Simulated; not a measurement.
# CrTl2H, a composed functional: a self-consistent calculation at fixed positions

Program: an electronic-structure code (development build), plane waves with its own PAW datasets. The cell is a known structure type with other elements put in, at an estimated volume. It was generated, and needn't be a real material.

## Input

Lengths are in Å, energies in eV and positions fractional. Keys for the starting density, mixing and convergence are left out.

```yaml
crystal:
  lattice:
    - [3.88481828, 0.0, 0.0]
    - [-1.94240914, 3.36435688, 0.0]
    - [0.0, -2.24290063, 5.84782928]
  atoms:
    - { symbol: Cr, position: [0.0, 0.0, 0.0], spin: 3.0 }
    - { symbol: Tl, position: [0.6, 0.2, 0.8] }
    - { symbol: Tl, position: [0.4091, 0.8182, 0.2273] }
    - { symbol: H, position: [0.4868, 0.9736, 0.4604] }
kpoints:
  mp_grid: { grid: [3, 4, 2], shift: [0, 0, 0] }
magnetization:
  spin_polarized: true
scf:
  occupations: { method: fermi_dirac }
hamiltonian:
  pseudopotentials: { kind: paw }
  xc:
    exchange: hjs_pbesol
    correlation: pbesol
    exx: { coeff: 0.267, omega: 0.223 }
basis:
  ecutwfc: 420
```

## Result

The hybrid ran on the mesh above. Its free energy and density were then corrected to a 5×6×3 mesh, by adding the change that a PBEsol run showed between the two meshes.

- Free energy: -26047.5397 eV per cell, -6511.8849 eV per atom (its zero depends on the PAW datasets)
- Valence electrons: 41
- k-points at the start of the run: 14
- Spin: collinear
- Total spin moment of the cell: about 4.5 μB

Electrons near each atom are the smooth valence density's integral over a sphere (radii in Å: Cr 1.40, Tl 1.40, H 0.66). The spheres may overlap, only waves up to 11 Å⁻¹ are summed, and the values aren't ionic charges. The spin moments are the program's own, from other spheres that don't overlap.

| Atom | Electrons | Spin moment, μB |
|---|---|---|
| Cr 1 | 13.58 | 3.75 |
| Tl 2 | 11.54 | 0.03 |
| Tl 3 | 11.86 | 0.03 |
| H 4 | 0.93 | 0.01 |

Long-wave Fourier components of the smooth valence density, as its integral over the cell times exp(-iG·r), in electrons:

| h k l | d, Å | Re | Im |
|---|---|---|---|
| 0 0 1 | 5.848 | 16.4 | -0.64 |
| 1 0 0 | 3.304 | -3.24 | 0.30 |
| 1 -1 0 | 3.304 | -3.24 | -0.30 |
| 0 1 -1 | 3.304 | -3.22 | -0.30 |
| 1 0 -1 | 3.141 | 15.6 | 0.19 |
| 1 -1 1 | 3.141 | 15.6 | -0.18 |
| 0 1 0 | 3.141 | 15.6 | -0.18 |
| 0 0 2 | 2.924 | -1.89 | 2.37 |
| 0 1 -2 | 2.669 | 0.49 | -1.21 |
| 1 0 1 | 2.669 | 0.49 | 1.21 |
| 1 -1 -1 | 2.669 | 0.51 | -1.21 |
| 0 1 1 | 2.428 | 17.8 | -1.73 |
| 1 0 -2 | 2.428 | 17.8 | 1.73 |
| 1 -1 2 | 2.428 | 17.8 | -1.73 |

This state isn't known to be the ground state.
